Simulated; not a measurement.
# Yb4Co7, r2SCAN +U: a self-consistent calculation at fixed positions

Program: an electronic-structure code (development build), plane waves with its own PAW datasets. The cell is a crystal's, with a point defect. It was generated, and needn't be a real material.

## Input

Lengths are in Å, energies in eV and positions fractional. Keys for the starting density, mixing and convergence are left out.

```yaml
crystal:
  lattice:
    - [-3.580452, 0.009225, 3.576933]
    - [3.545611, -0.025829, 3.542092]
    - [-0.035055, 7.091606, -0.016604]
  atoms:
    - { symbol: Yb, position: [0.024507, 0.961187, 0.009743] }
    - { symbol: Yb, position: [0.526004, 0.46144, 0.495021] }
    - { symbol: Yb, position: [0.975663, 0.504494, 0.237886] }
    - { symbol: Yb, position: [0.489844, 0.999924, 0.748782] }
    - { symbol: Co, position: [0.98296, 0.276724, 0.604928] }
    - { symbol: Co, position: [0.473676, 0.740358, 0.141369] }
    - { symbol: Co, position: [0.240375, 0.480361, 0.869259] }
    - { symbol: Co, position: [0.808668, 0.024176, 0.366731] }
    - { symbol: Co, position: [0.262082, 0.000424, 0.365769] }
    - { symbol: Co, position: [0.737375, 0.446265, 0.866858] }
    - { symbol: Co, position: [0.490682, 0.275785, 0.111283] }
kpoints:
  mp_grid: { grid: [4, 4, 3], shift: [0.0, 0.5, 0.5] }
magnetization:
  spin_polarized: false
scf:
  occupations: { method: gaussian, width: 0.2071 }
hamiltonian:
  pseudopotentials: { kind: paw }
  xc: r2scan
  hubbard:
    projectors: all-electron-ortho-atomic
    sites:
      - { species: Co, l: d, u: 6.99, j: 0.89 }
      - { species: Yb, l: f, u: 3.22, j: 0.75 }
basis:
  ecutwfc: 500
```

## Result

- Free energy: -91107.0240 eV per cell, -8282.4567 eV per atom (its zero depends on the PAW datasets)
- Energy extrapolated to zero smearing: -91106.9162 eV per cell
- Valence electrons: 215
- k-points at the start of the run: 24
- Spin: not polarised

Electrons near each atom are the smooth valence density's integral over a sphere (radii in Å: Yb 1.40, Co 1.39). The spheres may overlap, only waves up to 11 Å⁻¹ are summed, and the values aren't ionic charges.

| Atom | Electrons |
|---|---|
| Yb 1 | 22.31 |
| Yb 2 | 22.29 |
| Yb 3 | 22.28 |
| Yb 4 | 22.22 |
| Co 5 | 16.81 |
| Co 6 | 16.83 |
| Co 7 | 16.79 |
| Co 8 | 16.86 |
| Co 9 | 16.80 |
| Co 10 | 16.85 |
| Co 11 | 16.95 |

Eigenvalues of the Hubbard occupation matrices (for one spin):

- Yb 1 4f: 0.98 0.98 0.98 0.98 0.99 0.99 0.99
- Yb 2 4f: 0.97 0.98 0.98 0.98 0.99 0.99 0.99
- Yb 3 4f: 0.97 0.97 0.98 0.98 0.99 0.99 0.99
- Yb 4 4f: 0.98 0.98 0.98 0.99 0.99 0.99 0.99
- Co 5 3d: 0.34 0.81 0.91 0.95 0.96
- Co 6 3d: 0.37 0.79 0.91 0.95 0.96
- Co 7 3d: 0.35 0.80 0.92 0.94 0.96
- Co 8 3d: 0.45 0.79 0.90 0.93 0.95
- Co 9 3d: 0.33 0.81 0.91 0.95 0.96
- Co 10 3d: 0.42 0.74 0.93 0.94 0.96
- Co 11 3d: 0.57 0.66 0.93 0.93 0.94

Long-wave Fourier components of the smooth valence density, as the integral over the cell of the density times exp(-iG·r), in electrons:

| h k l | d, Å | Re | Im |
|---|---|---|---|
| 0 0 1 | 7.091 | 11.5 | -15.2 |
| 1 0 0 | 5.061 | -11.2 | -0.72 |
| 0 1 0 | 5.012 | -5.12 | -23.5 |
| 1 0 1 | 4.127 | 5.06 | -21.7 |
| 0 1 -1 | 4.113 | -17.5 | 19.3 |
| 1 0 -1 | 4.112 | 5.31 | 3.98 |
| 0 1 1 | 4.073 | 11.7 | 12.2 |
| 1 -1 0 | 3.563 | -5.42 | -4.97 |
| 1 1 0 | 3.559 | 12.6 | -14.5 |
| 0 0 2 | 3.546 | -2.34 | 10.2 |
| 1 -1 1 | 3.196 | -8.71 | -19.0 |
| 1 1 -1 | 3.187 | -3.12 | 21.3 |
| 1 1 1 | 3.175 | 4.29 | 6.75 |
| 1 -1 -1 | 3.171 | 8.81 | -3.05 |

This state isn't known to be the ground state. Spin polarisation was switched off, and a magnetic state may lie much lower.
